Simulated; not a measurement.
# N8, PBE: a self-consistent calculation at fixed positions

Program: an electronic-structure code (development build), plane waves with its own PAW datasets. The cell is strained, with displaced atoms. It was generated, and needn't be a real material.

## Input

Lengths are in Å, energies in eV and positions fractional. Keys for the starting density, mixing and convergence are left out.

```yaml
crystal:
  lattice:
    - [5.60333955, -0.05768065, 0.0584282]
    - [-0.05768065, 5.74424927, -0.02240225]
    - [0.0584282, -0.02240225, 5.75710098]
  atoms:
    - { symbol: "N", position: [0.0517573, 0.05531676, 0.04986304] }
    - { symbol: "N", position: [0.44725932, 0.9508186, 0.55474134] }
    - { symbol: "N", position: [0.55037746, 0.44697829, 0.94432924] }
    - { symbol: "N", position: [0.9442806, 0.55294947, 0.44769322] }
    - { symbol: "N", position: [0.94857116, 0.94761868, 0.94320726] }
    - { symbol: "N", position: [0.55332087, 0.05614413, 0.4476453] }
    - { symbol: "N", position: [0.45134623, 0.55239069, 0.05387067] }
    - { symbol: "N", position: [0.05560956, 0.44598896, 0.55107883] }
kpoints:
  mp_grid: { grid: [3, 3, 3], shift: [0.0, 0.0, 0.0] }
magnetization:
  spin_polarized: false
scf:
  occupations: { method: fermi_dirac }
  lower_state_search: "off"
hamiltonian:
  pseudopotentials: { kind: paw }
  xc: pbe
basis:
  ecutwfc: 420
```

## Result

- Free energy: -3071.0894 eV per cell, -383.8862 eV per atom (its zero depends on the PAW datasets)
- Energy extrapolated to zero smearing: -3071.0894 eV per cell
- Valence electrons: 40
- k-points at the start of the run: 14
- Spin: not polarised

Electrons near each atom are the smooth valence density's integral over a sphere (radii in Å: N 1.02). The spheres may overlap, only waves up to 11 Å⁻¹ are summed, and the values aren't ionic charges.

| Atom | Electrons |
|---|---|
| N 1 | 5.75 |
| N 2 | 5.78 |
| N 3 | 5.80 |
| N 4 | 5.62 |
| N 5 | 5.75 |
| N 6 | 5.78 |
| N 7 | 5.80 |
| N 8 | 5.62 |

Long-wave Fourier components of the smooth valence density, as its integral over the cell times exp(-iG·r), in electrons:

| h k l | d, Å | Re | Im |
|---|---|---|---|
| 0 0 1 | 5.756 | -0.05 | 0.26 |
| 0 1 0 | 5.743 | -0.01 | -0.30 |
| 1 0 0 | 5.602 | -0.10 | 0.05 |
| 0 1 -1 | 4.081 | 0.03 | -0.13 |
| 1 0 1 | 4.056 | 0.08 | 0.03 |
| 1 -1 0 | 4.051 | 0.22 | -0.12 |
| 0 1 1 | 4.051 | -0.01 | 0.32 |
| 1 0 -1 | 3.974 | -0.06 | -0.05 |
| 1 1 0 | 3.970 | 0.03 | 0.03 |
| 1 -1 1 | 3.345 | 23.7 | 0.28 |
| 1 1 1 | 3.283 | 23.2 | -0.10 |
| 1 -1 -1 | 3.282 | 23.2 | 0.00 |
| 1 1 -1 | 3.254 | 23.2 | -0.33 |
| 0 0 2 | 2.878 | 19.4 | 0.23 |

This state isn't known to be the ground state.
